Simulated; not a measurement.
# Ce3Zn, PBE: a self-consistent calculation at fixed positions

Program: an electronic-structure code (development build), plane waves with its own PAW datasets. The cell is a known structure type with other elements put in, at an estimated volume. It was generated, and needn't be a real material.

## Input

Lengths are in Å, energies in eV and positions fractional. Keys for the starting density, mixing and convergence are left out.

```yaml
crystal:
  lattice:
    - [4.868025, 0.0, 0.0]
    - [0.0, 4.868025, 0.0]
    - [0.0, 0.0, 4.868025]
  atoms:
    - { symbol: Ce, position: [0.0, 0.5, 0.5] }
    - { symbol: Ce, position: [0.5, 0.0, 0.5] }
    - { symbol: Ce, position: [0.5, 0.5, 0.0] }
    - { symbol: Zn, position: [0.0, 0.0, 0.0] }
kpoints:
  mp_grid: { grid: [4, 4, 4], shift: [0.0, 0.0, 0.0] }
magnetization:
  spin_polarized: false
scf:
  occupations: { method: fermi_dirac }
  lower_state_search: "off"
hamiltonian:
  pseudopotentials: { kind: paw }
  xc: pbe
basis:
  ecutwfc: 420
```

## Result

- Free energy: -23045.8935 eV per cell, -5761.4734 eV per atom (its zero depends on the PAW datasets)
- Energy extrapolated to zero smearing: -23045.5943 eV per cell
- Valence electrons: 48
- k-points at the start of the run: 10
- Spin: not polarised

Electrons near each atom are the smooth valence density's integral over a sphere (radii in Å: Ce 1.40, Zn 1.40). The spheres may overlap, only waves up to 11 Å⁻¹ are summed, and the values aren't ionic charges.

| Atom | Electrons |
|---|---|
| Ce 1 | 9.43 |
| Ce 2 | 9.43 |
| Ce 3 | 9.43 |
| Zn 4 | 11.07 |

Long-wave Fourier components of the smooth valence density, as its integral over the cell times exp(-iG·r), in electrons:

| h k l | d, Å | Re | Im |
|---|---|---|---|
| 0 0 1 | 4.868 | 2.26 | 0.00 |
| 0 1 0 | 4.868 | 2.26 | 0.00 |
| 1 0 0 | 4.868 | 2.26 | 0.00 |
| 0 1 1 | 3.442 | 3.51 | 0.00 |
| 0 1 -1 | 3.442 | 3.51 | 0.00 |
| 1 0 1 | 3.442 | 3.51 | 0.00 |
| 1 0 -1 | 3.442 | 3.51 | 0.00 |
| 1 1 0 | 3.442 | 3.51 | 0.00 |
| 1 -1 0 | 3.442 | 3.51 | 0.00 |
| 1 1 1 | 2.811 | 20.1 | 0.00 |
| 1 1 -1 | 2.811 | 20.1 | 0.00 |
| 1 -1 1 | 2.811 | 20.1 | 0.00 |
| 1 -1 -1 | 2.811 | 20.1 | 0.00 |
| 0 0 2 | 2.434 | 16.2 | 0.00 |

This state isn't known to be the ground state.
